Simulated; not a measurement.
# SCa2, r2SCAN: a self-consistent calculation at fixed positions

Program: an electronic-structure code (development build), plane waves with its own PAW datasets. The cell is a known structure type with other elements put in, at an estimated volume. It was generated, and needn't be a real material.

## Input

Lengths are in Å, energies in eV and positions fractional. Keys for the starting density, mixing and convergence are left out.

```yaml
crystal:
  lattice:
    - [0.0, 3.364333, 3.364333]
    - [3.364333, 0.0, 3.364333]
    - [3.364333, 3.364333, 0.0]
  atoms:
    - { symbol: S, position: [0.0, 0.0, 0.0] }
    - { symbol: Ca, position: [0.25, 0.25, 0.25] }
    - { symbol: Ca, position: [0.75, 0.75, 0.75] }
kpoints:
  mp_grid: { grid: [5, 5, 5], shift: [0.0, 0.0, 0.0] }
magnetization:
  spin_polarized: false
scf:
  occupations: { method: fermi_dirac }
  lower_state_search: "off"
hamiltonian:
  pseudopotentials: { kind: paw }
  xc: r2scan
basis:
  ecutwfc: 500
```

## Result

- Free energy: -4552.7221 eV per cell, -1517.5740 eV per atom (its zero depends on the PAW datasets)
- Energy extrapolated to zero smearing: -4552.7036 eV per cell
- Valence electrons: 26
- k-points at the start of the run: 10
- Spin: not polarised

Electrons near each atom are the smooth valence density's integral over a sphere (radii in Å: S 1.32, Ca 1.40). The spheres may overlap, only waves up to 11 Å⁻¹ are summed, and the values aren't ionic charges.

| Atom | Electrons |
|---|---|
| S 1 | 5.40 |
| Ca 2 | 8.47 |
| Ca 3 | 8.47 |

Long-wave Fourier components of the smooth valence density, as its integral over the cell times exp(-iG·r), in electrons:

| h k l | d, Å | Re | Im |
|---|---|---|---|
| 0 1 0 | 3.885 | 3.61 | 0.00 |
| 1 0 0 | 3.885 | 3.61 | 0.00 |
| 1 1 1 | 3.885 | 3.61 | 0.00 |
| 0 0 1 | 3.885 | 3.61 | 0.00 |
| 0 1 1 | 3.364 | -8.84 | 0.00 |
| 1 0 1 | 3.364 | -8.84 | 0.00 |
| 1 1 0 | 3.364 | -8.84 | 0.00 |
| 1 -1 0 | 2.379 | 10.6 | 0.00 |
| 0 1 -1 | 2.379 | 10.6 | 0.00 |
| 1 0 -1 | 2.379 | 10.6 | 0.00 |
| 1 1 2 | 2.379 | 10.6 | 0.00 |
| 1 2 1 | 2.379 | 10.6 | 0.00 |
| 2 1 1 | 2.379 | 10.6 | 0.00 |
| 0 2 1 | 2.029 | 0.77 | 0.00 |

This state isn't known to be the ground state.
